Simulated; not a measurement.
# LaCoO3, a composed functional: a self-consistent calculation at fixed positions

Program: an electronic-structure code (development build), plane waves with its own PAW datasets. The cell is strained, with displaced atoms. It was generated, and needn't be a real material.

## Input

Lengths are in Å, energies in eV and positions fractional. Keys for the starting density, mixing and convergence are left out.

```yaml
crystal:
  lattice:
    - [3.866626, -0.001354, -0.001423]
    - [-0.001354, 3.867579, -0.00164]
    - [-0.001423, -0.00164, 3.858569]
  atoms:
    - { symbol: La, position: [0.985253, 0.994487, 0.001284], spin: 0.0 }
    - { symbol: Co, position: [0.502048, 0.505641, 0.477138], spin: 3.0 }
    - { symbol: O, position: [0.471616, 0.510223, 0.99022], spin: 0.0 }
    - { symbol: O, position: [0.99862, 0.526599, 0.502352], spin: 0.0 }
    - { symbol: O, position: [0.464006, 0.021248, 0.523785], spin: 0.0 }
kpoints:
  mp_grid: { grid: [5, 5, 5], shift: [0, 0, 0] }
magnetization:
  spin_polarized: true
scf:
  occupations: { method: fermi_dirac, width: 0.0329 }
hamiltonian:
  pseudopotentials: { kind: paw }
  xc:
    exchange: pbe
    correlation: pbe
    exx: { coeff: 0.111, omega: 0.186 }
basis:
  ecutwfc: 420
```

## Result

- Free energy: -13082.8410 eV per cell, -2616.5682 eV per atom (its zero depends on the PAW datasets)
- Energy extrapolated to zero smearing: -13082.8410 eV per cell
- Valence electrons: 46
- k-points at the start of the run: 63
- Spin: collinear, with every site's spin moment under 0.01 μB

Electrons near each atom are the smooth valence density's integral over a sphere (radii in Å: La 1.40, Co 1.39, O 0.95). The spheres may overlap, only waves up to 11 Å⁻¹ are summed, and the values aren't ionic charges.

| Atom | Electrons |
|---|---|
| La 1 | 8.02 |
| Co 2 | 17.63 |
| O 3 | 5.71 |
| O 4 | 5.70 |
| O 5 | 5.69 |

Long-wave Fourier components of the smooth valence density, as the integral over the cell of the density times exp(-iG·r), in electrons:

| h k l | d, Å | Re | Im |
|---|---|---|---|
| 0 1 0 | 3.868 | -13.2 | 1.19 |
| 1 0 0 | 3.867 | -13.0 | -1.31 |
| 0 0 1 | 3.859 | -13.0 | -0.87 |
| 1 -1 0 | 2.735 | 11.2 | -0.79 |
| 1 1 0 | 2.733 | 11.0 | 0.61 |
| 0 1 -1 | 2.733 | 10.7 | -2.16 |
| 1 0 -1 | 2.732 | 10.5 | -0.58 |
| 0 1 1 | 2.730 | 11.0 | 1.83 |
| 1 0 1 | 2.730 | 10.9 | 1.17 |
| 1 1 -1 | 2.232 | 2.13 | 2.83 |
| 1 -1 1 | 2.232 | 1.95 | 0.72 |
| 1 -1 -1 | 2.232 | 1.61 | 4.45 |
| 1 1 1 | 2.229 | 2.01 | -0.96 |
| 0 2 0 | 1.934 | 18.7 | -2.63 |

This state isn't known to be the ground state. A hybrid can settle in a wrong state on a partly filled d or f shell, so these values are doubtful.
